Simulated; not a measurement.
# In4La2, ωPBEh: a self-consistent calculation at fixed positions

Program: an electronic-structure code (development build), plane waves with its own PAW datasets. The cell is a known structure type with other elements put in, then strained and with its atoms displaced. It was generated, and needn't be a real material.

## Input

Lengths are in Å, energies in eV and positions fractional. Keys for the starting density, mixing and convergence are left out.

```yaml
crystal:
  lattice:
    - [0.035145, 4.264124, 4.248545]
    - [4.225443, 0.028865, 4.254825]
    - [4.262235, 4.307196, -0.007927]
  atoms:
    - { symbol: In, position: [0.697143, 0.603454, 0.602743] }
    - { symbol: In, position: [0.120328, 0.62175, 0.630642] }
    - { symbol: In, position: [0.614026, 0.646973, 0.126916] }
    - { symbol: In, position: [0.608463, 0.14858, 0.641743] }
    - { symbol: La, position: [0.978937, 0.98253, 0.056034] }
    - { symbol: La, position: [0.238437, 0.241331, 0.253879] }
kpoints:
  mp_grid: { grid: [2, 2, 2], shift: [0, 0, 0] }
magnetization:
  spin_polarized: false
scf:
  occupations: { method: gaussian, width: 0.1005 }
hamiltonian:
  pseudopotentials: { kind: paw }
  xc: wpbeh
basis:
  ecutwfc: 420
```

## Result

The hybrid ran on the mesh above. Its free energy and density were then corrected to a 4×4×4 mesh, by adding the change that a PBE run showed between the two meshes.

- Free energy: -34897.8724 eV per cell, -5816.3121 eV per atom (its zero depends on the PAW datasets)
- Valence electrons: 74
- k-points at the start of the run: 8
- Spin: not polarised

Electrons near each atom are the smooth valence density's integral over a sphere (radii in Å: In 1.40, La 1.40). The spheres may overlap, only waves up to 11 Å⁻¹ are summed, and the values aren't ionic charges.

| Atom | Electrons |
|---|---|
| In 1 | 11.64 |
| In 2 | 11.61 |
| In 3 | 11.57 |
| In 4 | 11.58 |
| La 5 | 8.23 |
| La 6 | 8.22 |

Long-wave Fourier components of the smooth valence density, as its integral over the cell times exp(-iG·r), in electrons:

| h k l | d, Å | Re | Im |
|---|---|---|---|
| 0 0 1 | 4.942 | -8.07 | 4.74 |
| 1 1 1 | 4.930 | -8.58 | -8.02 |
| 0 1 0 | 4.886 | -8.24 | 7.01 |
| 1 0 0 | 4.876 | -4.03 | 9.81 |
| 1 0 1 | 4.271 | -3.65 | -1.26 |
| 1 1 0 | 4.256 | -3.90 | 1.20 |
| 0 1 1 | 4.226 | 6.20 | -1.78 |
| 1 1 2 | 3.030 | 7.17 | -2.54 |
| 0 1 -1 | 3.019 | 7.40 | 3.75 |
| 2 1 1 | 3.010 | 9.14 | 4.55 |
| 1 0 -1 | 2.999 | 5.80 | -1.53 |
| 1 2 1 | 2.998 | 7.78 | 1.78 |
| 1 -1 0 | 2.979 | 6.44 | -4.43 |
| 1 0 2 | 2.587 | 12.5 | 9.72 |

This state isn't known to be the ground state.
